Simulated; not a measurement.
# Au2Cu2, HSE06: a self-consistent calculation at fixed positions

Program: an electronic-structure code (development build), plane waves with its own PAW datasets. The cell is strained, with displaced atoms. It was generated, and needn't be a real material.

## Input

Lengths are in Å, energies in eV and positions fractional. Keys for the starting density, mixing and convergence are left out.

```yaml
crystal:
  lattice:
    - [5.596632, 0.047164, 0.006802]
    - [0.023582, 2.732716, -0.002561]
    - [0.004458, -0.003357, 3.587983]
  atoms:
    - { symbol: Au, position: [0.984325, 0.012076, 0.013062] }
    - { symbol: Au, position: [0.485768, 0.018713, 0.004151] }
    - { symbol: Cu, position: [0.242244, 0.501478, 0.502826] }
    - { symbol: Cu, position: [0.749159, 0.516654, 0.508122] }
kpoints:
  mp_grid: { grid: [2, 4, 3], shift: [0, 0, 0] }
magnetization:
  spin_polarized: false
scf:
  occupations: { method: fermi_dirac }
hamiltonian:
  pseudopotentials: { kind: paw }
  xc: hse06
basis:
  ecutwfc: 420
```

## Result

The hybrid ran on the mesh above. Its free energy and density were then corrected to a 3×7×5 mesh, by adding the change that a PBE run showed between the two meshes.

- Free energy: -39552.9896 eV per cell, -9888.2474 eV per atom (its zero depends on the PAW datasets)
- Valence electrons: 76
- k-points at the start of the run: 14
- Spin: not polarised

Electrons near each atom are the smooth valence density's integral over a sphere (radii in Å: Au 1.40, Cu 1.40). The spheres may overlap, only waves up to 11 Å⁻¹ are summed, and the values aren't ionic charges.

| Atom | Electrons |
|---|---|
| Au 1 | 18.14 |
| Au 2 | 18.11 |
| Cu 3 | 18.79 |
| Cu 4 | 18.80 |

Long-wave Fourier components of the smooth valence density, as its integral over the cell times exp(-iG·r), in electrons:

| h k l | d, Å | Re | Im |
|---|---|---|---|
| 1 0 0 | 5.596 | 0.74 | 0.17 |
| 0 0 1 | 3.588 | -4.55 | -0.37 |
| 1 0 1 | 3.024 | -1.11 | -0.55 |
| 1 0 -1 | 3.017 | -0.27 | 0.75 |
| 2 0 0 | 2.798 | -6.67 | 2.59 |
| 0 1 0 | 2.732 | -6.56 | -0.48 |
| 1 1 0 | 2.472 | -1.84 | 0.54 |
| 1 -1 0 | 2.439 | 0.74 | -0.25 |
| 2 0 1 | 2.209 | 40.9 | 2.67 |
| 2 0 -1 | 2.204 | 40.4 | 6.09 |
| 0 1 -1 | 2.176 | 40.4 | -1.24 |
| 0 1 1 | 2.172 | 40.1 | -4.63 |
| 1 1 -1 | 2.036 | 1.18 | 0.78 |
| 1 1 1 | 2.035 | 1.99 | -0.17 |

This state isn't known to be the ground state.
